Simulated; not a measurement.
# O6Zr2Te2, PBE: a self-consistent calculation at fixed positions

Program: an electronic-structure code (development build), plane waves with its own PAW datasets. The cell is a known structure type with other elements put in, at an estimated volume. It was generated, and needn't be a real material.

## Input

Lengths are in Å, energies in eV and positions fractional. Keys for the starting density, mixing and convergence are left out.

```yaml
crystal:
  lattice:
    - [4.236189, 0.0, 0.0]
    - [0.0, 5.433989, 0.0]
    - [-1.83396, 0.0, 6.231276]
  atoms:
    - { symbol: O, position: [0.179, 0.012, 0.326] }
    - { symbol: O, position: [0.821, 0.512, 0.674] }
    - { symbol: O, position: [0.821, 0.988, 0.674] }
    - { symbol: O, position: [0.179, 0.488, 0.326] }
    - { symbol: O, position: [0.657, 0.25, 0.108] }
    - { symbol: O, position: [0.343, 0.75, 0.892] }
    - { symbol: Zr, position: [0.3382, 0.25, 0.6888] }
    - { symbol: Zr, position: [0.6618, 0.75, 0.3112] }
    - { symbol: Te, position: [0.0704, 0.25, 0.1488] }
    - { symbol: Te, position: [0.9296, 0.75, 0.8512] }
kpoints:
  mp_grid: { grid: [5, 4, 3], shift: [0.0, 0.0, 0.0] }
magnetization:
  spin_polarized: false
scf:
  occupations: { method: fermi_dirac, width: 0.0105 }
  lower_state_search: "off"
hamiltonian:
  pseudopotentials: { kind: paw }
  xc: pbe
basis:
  ecutwfc: 420
```

## Result

- Free energy: -25722.1818 eV per cell, -2572.2182 eV per atom (its zero depends on the PAW datasets)
- Energy extrapolated to zero smearing: -25722.1794 eV per cell
- Valence electrons: 92
- k-points at the start of the run: 24
- Spin: not polarised

Electrons near each atom are the smooth valence density's integral over a sphere (radii in Å: O 0.95, Zr 1.40, Te 1.40). The spheres may overlap, only waves up to 11 Å⁻¹ are summed, and the values aren't ionic charges.

| Atom | Electrons |
|---|---|
| O 1 | 5.89 |
| O 2 | 5.89 |
| O 3 | 5.89 |
| O 4 | 5.89 |
| O 5 | 5.89 |
| O 6 | 5.89 |
| Zr 7 | 9.73 |
| Zr 8 | 9.73 |
| Te 9 | 16.32 |
| Te 10 | 16.32 |

Long-wave Fourier components of the smooth valence density, as its integral over the cell times exp(-iG·r), in electrons:

| h k l | d, Å | Re | Im |
|---|---|---|---|
| 0 0 1 | 6.231 | 7.41 | 0.00 |
| 0 1 1 | 4.096 | -11.7 | 0.00 |
| 0 1 -1 | 4.096 | 11.7 | 0.00 |
| 1 0 0 | 4.064 | 15.7 | 0.00 |
| 1 0 -1 | 3.953 | 13.5 | 0.00 |
| 1 1 0 | 3.254 | -12.8 | 0.00 |
| 1 -1 0 | 3.254 | 12.8 | 0.00 |
| 1 1 -1 | 3.196 | 23.0 | 0.00 |
| 1 -1 -1 | 3.196 | -23.0 | 0.00 |
| 0 0 2 | 3.116 | -22.6 | 0.00 |
| 1 0 1 | 3.034 | -1.64 | 0.00 |
| 1 0 -2 | 2.899 | -11.7 | 0.00 |
| 0 2 0 | 2.717 | -19.4 | 0.00 |
| 0 1 2 | 2.703 | -30.5 | 0.00 |

This state isn't known to be the ground state.
